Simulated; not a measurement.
# Ge2Nd2Co2, PBE: a self-consistent calculation at fixed positions

Program: an electronic-structure code (development build), plane waves with its own PAW datasets. The cell is disordered. It was generated, and needn't be a real material.

## Input

Lengths are in Å, energies in eV and positions fractional. Keys for the starting density, mixing and convergence are left out.

```yaml
crystal:
  lattice:
    - [5.246735, -0.49322, -0.901384]
    - [-0.176741, 4.092841, -0.771793]
    - [-0.046095, -0.044703, 5.619568]
  atoms:
    - { symbol: Ge, position: [0.796937, 0.930665, 0.339882] }
    - { symbol: Ge, position: [0.453845, 0.176552, 0.462497] }
    - { symbol: Nd, position: [0.2026, 0.5768, 0.17679] }
    - { symbol: Nd, position: [0.573053, 0.772037, 0.800946] }
    - { symbol: Co, position: [0.107185, 0.25688, 0.671266] }
    - { symbol: Co, position: [0.682649, 0.368845, 0.15204] }
kpoints:
  mp_grid: { grid: [4, 5, 4], shift: [0.0, 0.5, 0.5] }
magnetization:
  spin_polarized: false
scf:
  occupations: { method: fermi_dirac }
  lower_state_search: "off"
hamiltonian:
  pseudopotentials: { kind: paw }
  xc: pbe
basis:
  ecutwfc: 420
```

## Result

- Free energy: -33501.1344 eV per cell, -5583.5224 eV per atom (its zero depends on the PAW datasets)
- Energy extrapolated to zero smearing: -33500.6220 eV per cell
- Valence electrons: 90
- k-points at the start of the run: 40
- Spin: not polarised

Electrons near each atom are the smooth valence density's integral over a sphere (radii in Å: Ge 1.40, Nd 1.40, Co 1.39). The spheres may overlap, only waves up to 11 Å⁻¹ are summed, and the values aren't ionic charges.

| Atom | Electrons |
|---|---|
| Ge 1 | 13.34 |
| Ge 2 | 13.42 |
| Nd 3 | 11.70 |
| Nd 4 | 11.68 |
| Co 5 | 16.46 |
| Co 6 | 16.87 |

Long-wave Fourier components of the smooth valence density, as its integral over the cell times exp(-iG·r), in electrons:

| h k l | d, Å | Re | Im |
|---|---|---|---|
| 0 0 1 | 5.403 | -8.78 | -11.6 |
| 1 0 0 | 5.212 | -8.85 | 7.14 |
| 1 0 -1 | 4.194 | -16.8 | 2.34 |
| 0 1 0 | 4.051 | -1.92 | -17.2 |
| 0 1 -1 | 3.638 | -19.0 | 6.37 |
| 1 -1 0 | 3.439 | 4.92 | 8.61 |
| 1 0 1 | 3.424 | 14.1 | 11.6 |
| 1 1 0 | 3.002 | -6.74 | 4.19 |
| 1 1 -1 | 2.996 | -8.26 | 10.2 |
| 1 -1 1 | 2.970 | -25.7 | 9.32 |
| 0 1 1 | 2.951 | -14.1 | 14.1 |
| 1 -1 -1 | 2.837 | 6.50 | -13.2 |
| 0 0 2 | 2.702 | -14.2 | -9.99 |
| 1 0 -2 | 2.622 | -1.11 | 4.58 |

This state isn't known to be the ground state.
